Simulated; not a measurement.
# YSe2Tl, r2SCAN0: a self-consistent calculation at fixed positions

Program: an electronic-structure code (development build), plane waves with its own PAW datasets. The cell is a known structure type with other elements put in, at an estimated volume. It was generated, and needn't be a real material.

## Input

Lengths are in Å, energies in eV and positions fractional. Keys for the starting density, mixing and convergence are left out.

```yaml
crystal:
  lattice:
    - [2.063005, 3.573223, 0.0]
    - [-2.063005, 3.573223, 0.0]
    - [0.0, -2.382149, 7.791608]
  atoms:
    - { symbol: "Y", position: [0.0, 0.0, 0.0] }
    - { symbol: Se, position: [0.27, 0.27, 0.81] }
    - { symbol: Se, position: [0.73, 0.73, 0.19] }
    - { symbol: Tl, position: [0.5, 0.5, 0.5] }
kpoints:
  mp_grid: { grid: [3, 3, 2], shift: [0, 0, 0] }
magnetization:
  spin_polarized: false
scf:
  occupations: { method: fermi_dirac }
hamiltonian:
  pseudopotentials: { kind: paw }
  xc: r2scan0
basis:
  ecutwfc: 500
```

## Result

The hybrid ran on the mesh above. Its free energy and density were then corrected to a 5×5×3 mesh, by adding the change that an r2SCAN run showed between the two meshes.

- Free energy: -26276.7211 eV per cell, -6569.1803 eV per atom (its zero depends on the PAW datasets)
- Valence electrons: 56
- k-points at the start of the run: 8
- Spin: not polarised

Electrons near each atom are the smooth valence density's integral over a sphere (radii in Å: Y 1.40, Se 1.40, Tl 1.40). The spheres may overlap, only waves up to 11 Å⁻¹ are summed, and the values aren't ionic charges.

| Atom | Electrons |
|---|---|
| Y 1 | 8.80 |
| Se 2 | 15.19 |
| Se 3 | 15.19 |
| Tl 4 | 11.14 |

Long-wave Fourier components of the smooth valence density, as the integral over the cell of the density times exp(-iG·r), in electrons:

| h k l | d, Å | Re | Im |
|---|---|---|---|
| 0 0 1 | 7.792 | 9.03 | 0.00 |
| 0 0 2 | 3.896 | -3.16 | 0.00 |
| 0 1 0 | 3.532 | -5.01 | 0.00 |
| 1 0 0 | 3.532 | -5.01 | 0.00 |
| 1 1 -1 | 3.532 | -5.02 | 0.00 |
| 0 1 -1 | 3.417 | -9.22 | 0.00 |
| 1 0 -1 | 3.417 | -9.22 | 0.00 |
| 1 1 0 | 3.417 | -9.21 | 0.00 |
| 0 1 1 | 3.049 | 31.8 | 0.00 |
| 1 0 1 | 3.049 | 31.8 | 0.00 |
| 1 1 -2 | 3.049 | 31.8 | 0.00 |
| 0 1 -2 | 2.839 | -14.1 | 0.00 |
| 1 0 -2 | 2.839 | -14.1 | 0.00 |
| 1 1 1 | 2.839 | -14.1 | 0.00 |

This state isn't known to be the ground state.
